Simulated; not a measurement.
# Ge2Rh2, r2SCAN: a self-consistent calculation at fixed positions

Program: an electronic-structure code (development build), plane waves with its own PAW datasets. The cell is a crystal's, with a point defect. It was generated, and needn't be a real material.

## Input

Lengths are in Å, energies in eV and positions fractional. Keys for the starting density, mixing and convergence are left out.

```yaml
crystal:
  lattice:
    - [0.002405, 4.134443, 0.010379]
    - [4.078408, 0.002405, 0.008158]
    - [2.030137, 2.055359, -5.185176]
  atoms:
    - { symbol: Ge, position: [0.358887, 0.35148, 0.283784] }
    - { symbol: Ge, position: [0.648262, 0.690373, 0.727368] }
    - { symbol: Rh, position: [0.789193, 0.283173, 0.44684] }
    - { symbol: Rh, position: [0.275741, 0.751067, 0.452977] }
kpoints:
  mp_grid: { grid: [5, 5, 4], shift: [0.5, 0.5, 0.5] }
magnetization:
  spin_polarized: false
scf:
  occupations: { method: fermi_dirac }
  lower_state_search: "off"
hamiltonian:
  pseudopotentials: { kind: paw }
  xc: r2scan
basis:
  ecutwfc: 500
```

## Result

- Free energy: -21436.0542 eV per cell, -5359.0136 eV per atom (its zero depends on the PAW datasets)
- Energy extrapolated to zero smearing: -21436.0357 eV per cell
- Valence electrons: 62
- k-points at the start of the run: 50
- Spin: not polarised

Electrons near each atom are the smooth valence density's integral over a sphere (radii in Å: Ge 1.40, Rh 1.40). The spheres may overlap, only waves up to 11 Å⁻¹ are summed, and the values aren't ionic charges.

| Atom | Electrons |
|---|---|
| Ge 1 | 13.97 |
| Ge 2 | 12.98 |
| Rh 3 | 16.61 |
| Rh 4 | 16.60 |

Long-wave Fourier components of the smooth valence density, as its integral over the cell times exp(-iG·r), in electrons:

| h k l | d, Å | Re | Im |
|---|---|---|---|
| 0 0 1 | 5.194 | -31.7 | -8.82 |
| 1 0 0 | 3.848 | -12.3 | 0.07 |
| 1 0 1 | 3.835 | -15.1 | 0.77 |
| 0 1 0 | 3.801 | -12.9 | 1.62 |
| 0 1 1 | 3.791 | -14.5 | 3.18 |
| 1 1 1 | 2.905 | -2.57 | -3.58 |
| 1 -1 0 | 2.902 | -2.12 | 4.10 |
| 1 0 -1 | 2.661 | 14.9 | 0.74 |
| 1 0 2 | 2.648 | 15.3 | -1.33 |
| 0 1 -1 | 2.645 | 18.9 | -2.58 |
| 0 1 2 | 2.635 | 12.3 | -3.27 |
| 0 0 2 | 2.597 | -1.38 | 12.2 |
| 1 1 0 | 2.542 | 10.5 | -4.47 |
| 1 -1 -1 | 2.534 | 16.3 | -7.34 |

This state isn't known to be the ground state.
